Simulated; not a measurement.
# O6N2Re, PBE: a self-consistent calculation at fixed positions

Program: an electronic-structure code (development build), plane waves with its own PAW datasets. The cell is a crystal's, with a point defect. It was generated, and needn't be a real material.

## Input

Lengths are in Å, energies in eV and positions fractional. Keys for the starting density, mixing and convergence are left out.

```yaml
crystal:
  lattice:
    - [2.617948, 4.885147, 0.07628]
    - [-2.841639, 5.014294, 0.107116]
    - [-0.023993, 0.082383, 4.526626]
  atoms:
    - { symbol: O, position: [0.967823, 0.026795, 0.00607] }
    - { symbol: "N", position: [0.601357, 0.696263, 0.704108] }
    - { symbol: "N", position: [0.363395, 0.332375, 0.281862] }
    - { symbol: O, position: [0.279805, 0.855555, 0.233077] }
    - { symbol: O, position: [0.805863, 0.316155, 0.227767] }
    - { symbol: O, position: [0.780088, 0.871611, 0.242147] }
    - { symbol: Re, position: [0.175482, 0.141223, 0.801106] }
    - { symbol: O, position: [0.130852, 0.701385, 0.747624] }
    - { symbol: O, position: [0.730185, 0.108272, 0.777235] }
kpoints:
  mp_grid: { grid: [4, 4, 4], shift: [0.5, 0.5, 0.5] }
magnetization:
  spin_polarized: false
scf:
  occupations: { method: fermi_dirac }
  lower_state_search: "off"
hamiltonian:
  pseudopotentials: { kind: paw }
  xc: pbe
basis:
  ecutwfc: 420
```

## Result

- Free energy: -15000.7448 eV per cell, -1666.7494 eV per atom (its zero depends on the PAW datasets)
- Energy extrapolated to zero smearing: -15000.5272 eV per cell
- Valence electrons: 61
- k-points at the start of the run: 32
- Spin: not polarised

Electrons near each atom are the smooth valence density's integral over a sphere (radii in Å: O 0.95, N 1.02, Re 1.40). The spheres may overlap, only waves up to 11 Å⁻¹ are summed, and the values aren't ionic charges.

| Atom | Electrons |
|---|---|
| O 1 | 5.63 |
| N 2 | 4.05 |
| N 3 | 4.00 |
| O 4 | 5.24 |
| O 5 | 5.22 |
| O 6 | 5.12 |
| Re 7 | 13.16 |
| O 8 | 5.16 |
| O 9 | 5.33 |

Long-wave Fourier components of the smooth valence density, as its integral over the cell times exp(-iG·r), in electrons:

| h k l | d, Å | Re | Im |
|---|---|---|---|
| 1 1 0 | 4.943 | 7.57 | -4.55 |
| 0 1 0 | 4.872 | 16.0 | -4.32 |
| 1 0 0 | 4.686 | 8.65 | -3.32 |
| 0 0 1 | 4.524 | 8.85 | 4.81 |
| 1 1 1 | 3.400 | 8.14 | -4.63 |
| 0 1 1 | 3.360 | 9.16 | -0.12 |
| 1 1 -1 | 3.279 | 1.51 | 0.08 |
| 0 1 -1 | 3.272 | 5.80 | -7.41 |
| 1 0 1 | 3.269 | 12.7 | 3.45 |
| 1 0 -1 | 3.240 | 0.60 | -4.58 |
| 1 2 0 | 2.880 | -1.45 | -1.67 |
| 2 1 0 | 2.765 | -1.77 | 1.82 |
| 1 -1 0 | 2.728 | 5.14 | 1.93 |
| 2 2 0 | 2.472 | -9.87 | 0.49 |

This state isn't known to be the ground state.
